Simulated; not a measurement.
# O3MnSr2, LC-ωPBE: a self-consistent calculation at fixed positions

Program: an electronic-structure code (development build), plane waves with its own PAW datasets. The cell is a known structure type with other elements put in, at an estimated volume. It was generated, and needn't be a real material.

## Input

Lengths are in Å, energies in eV and positions fractional. Keys for the starting density, mixing and convergence are left out.

```yaml
crystal:
  lattice:
    - [0.0, 3.569404, 0.0]
    - [4.019235, 0.0, 0.0]
    - [2.009618, 1.784702, -6.478685]
  atoms:
    - { symbol: O, position: [0.0, 0.5, 0.0], spin: 0.0 }
    - { symbol: Mn, position: [0.0, 0.0, 0.0], spin: 4.5 }
    - { symbol: O, position: [0.161, 0.161, 0.678], spin: 0.0 }
    - { symbol: O, position: [0.839, 0.839, 0.322], spin: 0.0 }
    - { symbol: Sr, position: [0.353, 0.353, 0.294], spin: 0.0 }
    - { symbol: Sr, position: [0.647, 0.647, 0.706], spin: 0.0 }
kpoints:
  mp_grid: { grid: [5, 5, 3], shift: [0, 0, 0] }
magnetization:
  spin_polarized: true
scf:
  occupations: { method: fermi_dirac, width: 0.1242 }
hamiltonian:
  pseudopotentials: { kind: paw }
  xc: lc_wpbe
basis:
  ecutwfc: 420
```

## Result

- Free energy: -12700.4472 eV per cell, -2116.7412 eV per atom (its zero depends on the PAW datasets)
- Energy extrapolated to zero smearing: -12700.4472 eV per cell
- Valence electrons: 53
- k-points at the start of the run: 38
- Spin: collinear
- Total spin moment of the cell: about 3.0 μB

Electrons near each atom are the smooth valence density's integral over a sphere (radii in Å: O 0.95, Mn 1.40, Sr 1.40). The spheres may overlap, only waves up to 11 Å⁻¹ are summed, and the values aren't ionic charges. The spin moments are the program's own, from other spheres that don't overlap.

| Atom | Electrons | Spin moment, μB |
|---|---|---|
| O 1 | 5.73 | 0.03 |
| Mn 2 | 14.51 | 2.59 |
| O 3 | 5.65 | 0.00 |
| O 4 | 5.65 | 0.00 |
| Sr 5 | 8.06 | 0.00 |
| Sr 6 | 8.06 | 0.00 |

Long-wave Fourier components of the smooth valence density, as its integral over the cell times exp(-iG·r), in electrons:

| h k l | d, Å | Re | Im |
|---|---|---|---|
| 0 0 1 | 6.479 | 9.84 | 0.00 |
| 0 1 0 | 3.839 | 4.86 | 0.00 |
| 0 1 1 | 3.839 | 4.86 | 0.00 |
| 1 0 0 | 3.441 | 14.7 | 0.00 |
| 1 0 1 | 3.441 | 14.7 | 0.00 |
| 0 0 2 | 3.239 | 0.91 | 0.00 |
| 0 1 2 | 2.942 | 5.16 | 0.00 |
| 0 1 -1 | 2.942 | 5.16 | 0.00 |
| 1 0 2 | 2.751 | 13.2 | 0.00 |
| 1 0 -1 | 2.751 | 13.2 | 0.00 |
| 1 1 1 | 2.669 | 21.7 | 0.00 |
| 1 -1 0 | 2.669 | 21.7 | 0.00 |
| 1 1 0 | 2.468 | -0.33 | 0.00 |
| 1 1 2 | 2.468 | -0.33 | 0.00 |

This state isn't known to be the ground state.
